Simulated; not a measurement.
# Zn2Te2Ca, r2SCAN: a self-consistent calculation at fixed positions

Program: an electronic-structure code (development build), plane waves with its own PAW datasets. The cell is a known structure type with other elements put in, at an estimated volume, with no exact symmetry. It was generated, and needn't be a real material.

## Input

Lengths are in Å, energies in eV and positions fractional. Keys for the starting density, mixing and convergence are left out.

```yaml
crystal:
  lattice:
    - [2.22452483, 3.92214875, -0.06527721]
    - [-2.44050551, 4.04684515, -0.17929457]
    - [0.19302131, -0.23904568, 7.58263545]
  atoms:
    - { symbol: Zn, position: [0.349806, 0.297185, 0.623076] }
    - { symbol: Zn, position: [0.623868, 0.66594, 0.352417] }
    - { symbol: Te, position: [0.322961, 0.348852, 0.262219] }
    - { symbol: Te, position: [0.675049, 0.67362, 0.727171] }
    - { symbol: Ca, position: [0.001322, 0.041615, 0.008581] }
kpoints:
  mp_grid: { grid: [5, 5, 3], shift: [0.0, 0.5, 0.5] }
magnetization:
  spin_polarized: false
scf:
  occupations: { method: fermi_dirac, width: 0.0456 }
  lower_state_search: "off"
hamiltonian:
  pseudopotentials: { kind: paw }
  xc: r2scan
basis:
  ecutwfc: 500
```

## Result

- Free energy: -22464.6517 eV per cell, -4492.9303 eV per atom (its zero depends on the PAW datasets)
- Energy extrapolated to zero smearing: -22464.6438 eV per cell
- Valence electrons: 66
- k-points at the start of the run: 38
- Spin: not polarised

Electrons near each atom are the smooth valence density's integral over a sphere (radii in Å: Zn 1.40, Te 1.40, Ca 1.40). The spheres may overlap, only waves up to 11 Å⁻¹ are summed, and the values aren't ionic charges.

| Atom | Electrons |
|---|---|
| Zn 1 | 11.14 |
| Zn 2 | 11.21 |
| Te 3 | 14.22 |
| Te 4 | 14.14 |
| Ca 5 | 8.32 |

Long-wave Fourier components of the smooth valence density, as its integral over the cell times exp(-iG·r), in electrons:

| h k l | d, Å | Re | Im |
|---|---|---|---|
| 0 0 1 | 7.565 | -9.20 | -1.72 |
| 0 1 0 | 4.111 | -13.3 | -1.81 |
| 1 1 0 | 3.975 | -13.8 | -2.68 |
| 1 0 0 | 3.930 | -16.0 | -1.16 |
| 0 0 2 | 3.783 | -17.8 | -2.57 |
| 0 1 -1 | 3.728 | 18.3 | -3.72 |
| 1 1 -1 | 3.609 | 6.85 | 2.46 |
| 0 1 1 | 3.506 | 6.13 | 2.00 |
| 1 0 1 | 3.502 | 6.33 | 1.81 |
| 1 0 -1 | 3.473 | 23.4 | -0.28 |
| 1 1 1 | 3.434 | 17.8 | -4.49 |
| 0 1 -2 | 2.891 | 27.1 | -2.24 |
| 1 1 -2 | 2.826 | 3.91 | -3.08 |
| 1 0 2 | 2.740 | 5.59 | -2.32 |

This state isn't known to be the ground state.
